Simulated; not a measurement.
# Rh5Sr2B4, r2SCAN: a self-consistent calculation at fixed positions

Program: an electronic-structure code (development build), plane waves with its own PAW datasets. The cell matches entry 1511511 of the Crystallography Open Database, at 1.042 times its volume per atom.

## Input

Lengths are in Å, energies in eV and positions fractional. Keys for the starting density, mixing and convergence are left out.

```yaml
crystal:
  lattice:
    - [0.0, 5.07231956, 5.89303567]
    - [2.80685923, 0.0, 5.89303567]
    - [2.80685923, 5.07231956, 0.0]
  atoms:
    - { symbol: Rh, position: [0.25, 0.25, 0.25] }
    - { symbol: Rh, position: [0.75, 0.75, 0.75] }
    - { symbol: Rh, position: [0.0, 0.0, 0.5] }
    - { symbol: Rh, position: [0.5, 0.5, 0.0] }
    - { symbol: Rh, position: [0.5, 0.5, 0.5] }
    - { symbol: Sr, position: [0.1433, 0.1433, 0.8567] }
    - { symbol: Sr, position: [0.8567, 0.8567, 0.1433] }
    - { symbol: B, position: [0.465, 0.793, 0.207] }
    - { symbol: B, position: [0.793, 0.465, 0.535] }
    - { symbol: B, position: [0.535, 0.207, 0.793] }
    - { symbol: B, position: [0.207, 0.535, 0.465] }
kpoints:
  mp_grid: { grid: [4, 4, 4], shift: [0.5, 0.5, 0.0] }
magnetization:
  spin_polarized: false
scf:
  occupations: { method: cold, width: 0.1621 }
  lower_state_search: "off"
hamiltonian:
  pseudopotentials: { kind: paw }
  xc: r2scan
basis:
  ecutwfc: 500
```

## Result

- Free energy: -39819.3245 eV per cell, -3619.9386 eV per atom (its zero depends on the PAW datasets)
- Energy extrapolated to zero smearing: -39819.3276 eV per cell
- Valence electrons: 117
- k-points at the start of the run: 15
- Spin: not polarised

Electrons near each atom are the smooth valence density's integral over a sphere (radii in Å: Rh 1.40, Sr 1.40, B 1.15). The spheres may overlap, only waves up to 11 Å⁻¹ are summed, and the values aren't ionic charges.

| Atom | Electrons |
|---|---|
| Rh 1 | 16.58 |
| Rh 2 | 16.58 |
| Rh 3 | 16.45 |
| Rh 4 | 16.45 |
| Rh 5 | 16.40 |
| Sr 6 | 8.09 |
| Sr 7 | 8.09 |
| B 8 | 2.82 |
| B 9 | 2.82 |
| B 10 | 2.82 |
| B 11 | 2.82 |

Long-wave Fourier components of the smooth valence density, as its integral over the cell times exp(-iG·r), in electrons:

| h k l | d, Å | Re | Im |
|---|---|---|---|
| 1 1 0 | 5.893 | 11.0 | 0.00 |
| 1 0 1 | 5.072 | -32.7 | 0.00 |
| 0 0 1 | 4.534 | -8.37 | 0.00 |
| 0 1 0 | 4.534 | -8.37 | 0.00 |
| 1 0 0 | 4.534 | -8.37 | 0.00 |
| 1 1 1 | 4.534 | -8.37 | 0.00 |
| 2 1 1 | 3.844 | 10.2 | 0.00 |
| 0 1 -1 | 3.844 | 10.2 | 0.00 |
| 1 1 -1 | 3.068 | -17.3 | 0.00 |
| 1 2 0 | 3.068 | -17.3 | 0.00 |
| 2 1 0 | 3.068 | -17.3 | 0.00 |
| 2 2 1 | 3.068 | -17.3 | 0.00 |
| 2 2 0 | 2.946 | 39.3 | 0.00 |
| 1 0 2 | 2.813 | -1.79 | 0.00 |

This state isn't known to be the ground state.
